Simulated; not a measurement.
# Pt3La, a composed functional: a self-consistent calculation at fixed positions

Program: an electronic-structure code (development build), plane waves with its own PAW datasets. The cell is a known structure type with other elements put in, then strained and with its atoms displaced. It was generated, and needn't be a real material.

## Input

Lengths are in Å, energies in eV and positions fractional. Keys for the starting density, mixing and convergence are left out.

```yaml
crystal:
  lattice:
    - [4.248491, -0.053508, 0.021426]
    - [-0.053508, 4.20533, -0.02846]
    - [0.021426, -0.02846, 4.185314]
  atoms:
    - { symbol: Pt, position: [0.994152, 0.526482, 0.484788] }
    - { symbol: Pt, position: [0.485343, 0.001366, 0.531556] }
    - { symbol: Pt, position: [0.480446, 0.500884, 0.007012] }
    - { symbol: La, position: [0.026764, 0.980067, 0.998294] }
kpoints:
  mp_grid: { grid: [4, 4, 4], shift: [0.0, 0.0, 0.5] }
magnetization:
  spin_polarized: false
scf:
  occupations: { method: fermi_dirac }
  lower_state_search: "off"
hamiltonian:
  pseudopotentials: { kind: paw }
  xc: { exchange: r2scan, correlation: pbe }
basis:
  ecutwfc: 500
```

## Result

- Free energy: -43871.7543 eV per cell, -10967.9386 eV per atom (its zero depends on the PAW datasets)
- Energy extrapolated to zero smearing: -43871.7232 eV per cell
- Valence electrons: 65
- k-points at the start of the run: 32
- Spin: not polarised

Electrons near each atom are the smooth valence density's integral over a sphere (radii in Å: Pt 1.40, La 1.40). The spheres may overlap, only waves up to 11 Å⁻¹ are summed, and the values aren't ionic charges.

| Atom | Electrons |
|---|---|
| Pt 1 | 17.02 |
| Pt 2 | 17.02 |
| Pt 3 | 17.02 |
| La 4 | 8.50 |

Long-wave Fourier components of the smooth valence density, as its integral over the cell times exp(-iG·r), in electrons:

| h k l | d, Å | Re | Im |
|---|---|---|---|
| 1 0 0 | 4.247 | -7.43 | -3.57 |
| 0 1 0 | 4.204 | -7.35 | 3.06 |
| 0 0 1 | 4.185 | -7.17 | 0.87 |
| 1 -1 0 | 3.026 | -6.91 | -3.13 |
| 1 0 1 | 2.996 | -6.89 | -4.11 |
| 0 1 -1 | 2.986 | -7.10 | -4.85 |
| 1 0 -1 | 2.966 | -7.24 | 1.24 |
| 1 1 0 | 2.951 | -6.82 | 1.60 |
| 0 1 1 | 2.946 | -6.68 | 2.52 |
| 1 -1 1 | 2.472 | 28.5 | 1.76 |
| 1 -1 -1 | 2.433 | 27.8 | 4.23 |
| 1 1 -1 | 2.414 | 27.5 | 1.71 |
| 1 1 1 | 2.409 | 28.0 | -0.72 |
| 2 0 0 | 2.124 | 22.5 | 3.00 |

This state isn't known to be the ground state.
